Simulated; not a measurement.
# La2B4C4, a composed functional: a self-consistent calculation at fixed positions

Program: an electronic-structure code (development build), plane waves with its own PAW datasets. The cell is strained, with displaced atoms. It was generated, and needn't be a real material.

## Input

Lengths are in Å, energies in eV and positions fractional. Keys for the starting density, mixing and convergence are left out.

```yaml
crystal:
  lattice:
    - [5.410263, -0.06898, -0.196918]
    - [-0.06898, 5.161471, 0.018037]
    - [-0.144306, 0.013218, 4.041526]
  atoms:
    - { symbol: La, position: [0.993888, 0.987649, 0.00361] }
    - { symbol: La, position: [0.494212, 0.506107, 0.995165] }
    - { symbol: B, position: [0.367492, 0.857925, 0.495789] }
    - { symbol: B, position: [0.141964, 0.376649, 0.508431] }
    - { symbol: B, position: [0.629612, 0.153404, 0.503334] }
    - { symbol: B, position: [0.854671, 0.633905, 0.491353] }
    - { symbol: C, position: [0.162969, 0.669139, 0.489153] }
    - { symbol: C, position: [0.337037, 0.163669, 0.500658] }
    - { symbol: C, position: [0.848394, 0.332808, 0.497314] }
    - { symbol: C, position: [0.658266, 0.844786, 0.514521] }
kpoints:
  mp_grid: { grid: [2, 2, 3], shift: [0, 0, 0] }
magnetization:
  spin_polarized: false
scf:
  occupations: { method: gaussian, width: 0.0876 }
hamiltonian:
  pseudopotentials: { kind: paw }
  xc:
    exchange: hjs_pbesol
    correlation: pbesol
    exx: { coeff: 0.296, omega: 0.154 }
basis:
  ecutwfc: 420
```

## Result

The hybrid ran on the mesh above. Its free energy and density were then corrected to a 4×4×5 mesh, by adding the change that a PBEsol run showed between the two meshes.

- Free energy: -14002.2958 eV per cell, -1400.2296 eV per atom (its zero depends on the PAW datasets)
- Valence electrons: 50
- k-points at the start of the run: 8
- Spin: not polarised

Electrons near each atom are the smooth valence density's integral over a sphere (radii in Å: La 1.40, B 1.15, C 1.06). The spheres may overlap, only waves up to 11 Å⁻¹ are summed, and the values aren't ionic charges.

| Atom | Electrons |
|---|---|
| La 1 | 8.25 |
| La 2 | 8.28 |
| B 3 | 4.03 |
| B 4 | 3.94 |
| B 5 | 3.92 |
| B 6 | 3.77 |
| C 7 | 4.45 |
| C 8 | 4.32 |
| C 9 | 4.40 |
| C 10 | 4.34 |

Long-wave Fourier components of the smooth valence density, as its integral over the cell times exp(-iG·r), in electrons:

| h k l | d, Å | Re | Im |
|---|---|---|---|
| 1 0 0 | 5.398 | -0.17 | -0.17 |
| 0 1 0 | 5.160 | -0.13 | 0.80 |
| 0 0 1 | 4.034 | -8.06 | 0.06 |
| 1 -1 0 | 3.779 | 4.70 | 0.34 |
| 1 1 0 | 3.683 | 4.73 | 0.63 |
| 1 0 -1 | 3.349 | 0.33 | 0.71 |
| 0 1 1 | 3.186 | 0.12 | 0.58 |
| 0 1 -1 | 3.170 | -0.09 | 0.55 |
| 1 0 1 | 3.125 | -0.13 | -0.31 |
| 1 -1 -1 | 2.836 | 12.4 | -0.31 |
| 1 1 -1 | 2.783 | 11.2 | 0.66 |
| 2 0 0 | 2.699 | 1.94 | 0.54 |
| 1 -1 1 | 2.686 | 10.5 | 0.27 |
| 1 1 1 | 2.661 | 10.4 | 0.09 |

This state isn't known to be the ground state.
